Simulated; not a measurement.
# CdTe, r2SCAN: a self-consistent calculation at fixed positions

Program: an electronic-structure code (development build), plane waves with its own PAW datasets. The cell is a known structure type with other elements put in, then strained and with its atoms displaced. It was generated, and needn't be a real material.

## Input

Lengths are in Å, energies in eV and positions fractional. Keys for the starting density, mixing and convergence are left out.

```yaml
crystal:
  lattice:
    - [0.023317, 3.266499, 3.269365]
    - [3.462409, -0.016494, 3.309177]
    - [3.460197, 3.304098, -0.014282]
  atoms:
    - { symbol: Cd, position: [0.243104, 0.255003, 0.249942] }
    - { symbol: Te, position: [0.014815, 0.980447, 0.000583] }
kpoints:
  mp_grid: { grid: [5, 5, 5], shift: [0.0, 0.5, 0.0] }
magnetization:
  spin_polarized: false
scf:
  occupations: { method: fermi_dirac, width: 0.0608 }
  lower_state_search: "off"
hamiltonian:
  pseudopotentials: { kind: paw }
  xc: r2scan
basis:
  ecutwfc: 500
```

## Result

- Free energy: -15264.0874 eV per cell, -7632.0437 eV per atom (its zero depends on the PAW datasets)
- Energy extrapolated to zero smearing: -15264.0874 eV per cell
- Valence electrons: 36
- k-points at the start of the run: 63
- Spin: not polarised

Electrons near each atom are the smooth valence density's integral over a sphere (radii in Å: Cd 1.40, Te 1.40). The spheres may overlap, only waves up to 11 Å⁻¹ are summed, and the values aren't ionic charges.

| Atom | Electrons |
|---|---|
| Cd 1 | 18.63 |
| Te 2 | 14.13 |

Long-wave Fourier components of the smooth valence density, as its integral over the cell times exp(-iG·r), in electrons:

| h k l | d, Å | Re | Im |
|---|---|---|---|
| 0 1 0 | 3.885 | 10.8 | -14.1 |
| 0 0 1 | 3.881 | 11.4 | -15.5 |
| 1 1 1 | 3.857 | 11.2 | 15.7 |
| 1 0 0 | 3.822 | 11.9 | -16.4 |
| 0 1 1 | 3.450 | -4.15 | 1.70 |
| 1 1 0 | 3.296 | -4.11 | 0.14 |
| 1 0 1 | 3.293 | -4.14 | -1.60 |
| 1 2 1 | 2.392 | 18.6 | 0.88 |
| 1 1 2 | 2.390 | 18.7 | 0.31 |
| 1 -1 0 | 2.374 | 18.3 | -0.73 |
| 1 0 -1 | 2.374 | 18.5 | -0.17 |
| 0 1 -1 | 2.349 | 18.3 | 0.56 |
| 2 1 1 | 2.311 | 18.0 | 0.13 |
| 1 2 2 | 2.067 | 5.92 | -8.72 |

This state isn't known to be the ground state.
